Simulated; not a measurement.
# MgTlRbBH4, PBEsol: a self-consistent calculation at fixed positions

Program: an electronic-structure code (development build), plane waves with its own PAW datasets. The cell is a stack of two films. It was generated, and needn't be a real material.

## Input

Lengths are in Å, energies in eV and positions fractional. Keys for the starting density, mixing and convergence are left out.

```yaml
crystal:
  lattice:
    - [3.72253, 0.050129, -0.107525]
    - [0.133753, 3.593535, -0.028115]
    - [-0.236763, -0.056616, 7.942298]
  atoms:
    - { symbol: Mg, position: [0.975378, 0.696613, 0.330063] }
    - { symbol: Tl, position: [0.47111, 0.207843, 0.123824] }
    - { symbol: Rb, position: [0.996996, 0.174738, 0.898125] }
    - { symbol: B, position: [0.49968, 0.70615, 0.645951] }
    - { symbol: H, position: [0.496315, 0.458986, 0.741481] }
    - { symbol: H, position: [0.492125, 0.957834, 0.727331] }
    - { symbol: H, position: [0.237915, 0.687216, 0.548221] }
    - { symbol: H, position: [0.756685, 0.705742, 0.562285] }
kpoints:
  mp_grid: { grid: [5, 5, 3], shift: [0.5, 0.5, 0.5] }
magnetization:
  spin_polarized: false
scf:
  occupations: { method: fermi_dirac }
  lower_state_search: "off"
hamiltonian:
  pseudopotentials: { kind: paw }
  xc: pbesol
total_charge: 1
basis:
  ecutwfc: 420
```

## Result

- Free energy: -16643.8832 eV per cell, -2080.4854 eV per atom (its zero depends on the PAW datasets)
- Energy extrapolated to zero smearing: -16643.8632 eV per cell
- Valence electrons: 38
- k-points at the start of the run: 38
- Spin: not polarised

Electrons near each atom are the smooth valence density's integral over a sphere (radii in Å: Mg 1.40, Tl 1.40, Rb 1.40, B 1.15, H 0.66). The spheres may overlap, only waves up to 11 Å⁻¹ are summed, and the values aren't ionic charges.

| Atom | Electrons |
|---|---|
| Mg 1 | 8.74 |
| Tl 2 | 11.42 |
| Rb 3 | 7.67 |
| B 4 | 3.69 |
| H 5 | 0.80 |
| H 6 | 0.87 |
| H 7 | 0.78 |
| H 8 | 0.79 |

Long-wave Fourier components of the smooth valence density, as its integral over the cell times exp(-iG·r), in electrons:

| h k l | d, Å | Re | Im |
|---|---|---|---|
| 0 0 1 | 7.932 | 6.45 | -6.86 |
| 0 0 2 | 3.966 | -3.44 | -0.47 |
| 1 0 0 | 3.713 | 1.12 | -0.31 |
| 0 1 0 | 3.591 | 0.95 | -1.99 |
| 1 0 -1 | 3.441 | -3.94 | -0.34 |
| 1 0 1 | 3.291 | -4.01 | -2.61 |
| 0 1 -1 | 3.288 | 3.22 | -15.6 |
| 0 1 1 | 3.256 | 6.61 | -12.5 |
| 1 0 -2 | 2.793 | 1.01 | -17.5 |
| 0 1 -2 | 2.679 | 7.77 | -2.36 |
| 1 1 0 | 2.648 | -3.80 | 7.13 |
| 0 1 2 | 2.645 | -4.84 | -5.26 |
| 0 0 3 | 2.644 | 2.04 | -0.31 |
| 1 0 2 | 2.635 | -2.95 | 15.3 |

This state isn't known to be the ground state.
